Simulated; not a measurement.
# Ni2HoSi2, a composed functional: a self-consistent calculation at fixed positions

Program: an electronic-structure code (development build), plane waves with its own PAW datasets. The cell is strained, with displaced atoms. It was generated, and needn't be a real material.

## Input

Lengths are in Å, energies in eV and positions fractional. Keys for the starting density, mixing and convergence are left out.

```yaml
crystal:
  lattice:
    - [-0.038741, 3.913773, 0.055413]
    - [3.949092, -0.038741, -0.098604]
    - [2.074449, 1.870487, -4.839425]
  atoms:
    - { symbol: Ni, position: [0.746524, 0.239787, 0.501273] }
    - { symbol: Ni, position: [0.277483, 0.766161, 0.490421] }
    - { symbol: Ho, position: [0.996492, 0.019715, 0.991471] }
    - { symbol: Si, position: [0.399115, 0.367808, 0.220586] }
    - { symbol: Si, position: [0.616837, 0.605188, 0.779527] }
kpoints:
  mp_grid: { grid: [5, 5, 4], shift: [0.0, 0.5, 0.5] }
magnetization:
  spin_polarized: false
scf:
  occupations: { method: fermi_dirac }
  lower_state_search: standard
hamiltonian:
  pseudopotentials: { kind: paw }
  xc: { exchange: r2scan, correlation: pbe }
basis:
  ecutwfc: 500
```

## Result

- Free energy: -24296.8585 eV per cell, -4859.3717 eV per atom (its zero depends on the PAW datasets)
- Energy extrapolated to zero smearing: -24296.6497 eV per cell
- Valence electrons: 65
- k-points at the start of the run: 50
- Spin: not polarised

Electrons near each atom are the smooth valence density's integral over a sphere (radii in Å: Ni 1.38, Ho 1.40, Si 1.40). The spheres may overlap, only waves up to 11 Å⁻¹ are summed, and the values aren't ionic charges.

| Atom | Electrons |
|---|---|
| Ni 1 | 17.88 |
| Ni 2 | 17.91 |
| Ho 3 | 18.96 |
| Si 4 | 3.96 |
| Si 5 | 3.92 |

Long-wave Fourier components of the smooth valence density, as the integral over the cell of the density times exp(-iG·r), in electrons:

| h k l | d, Å | Re | Im |
|---|---|---|---|
| 0 0 1 | 4.812 | -13.9 | 0.09 |
| 0 1 1 | 3.715 | 11.0 | -1.36 |
| 1 0 0 | 3.659 | 9.64 | 0.70 |
| 1 0 1 | 3.590 | 14.3 | 1.19 |
| 0 1 0 | 3.589 | 15.0 | -2.14 |
| 1 -1 0 | 2.804 | -11.9 | 3.11 |
| 1 1 1 | 2.752 | -11.5 | 1.22 |
| 0 1 2 | 2.551 | 12.8 | -0.14 |
| 1 0 -1 | 2.515 | 15.5 | -0.72 |
| 1 -1 -1 | 2.482 | 36.3 | -1.00 |
| 1 0 2 | 2.448 | 11.1 | 1.48 |
| 0 1 -1 | 2.431 | 8.83 | -1.84 |
| 0 0 2 | 2.406 | 34.4 | 2.47 |
| 1 1 2 | 2.405 | 35.4 | -0.94 |

This state isn't known to be the ground state. Spin polarisation was switched off, and a magnetic state may lie much lower.
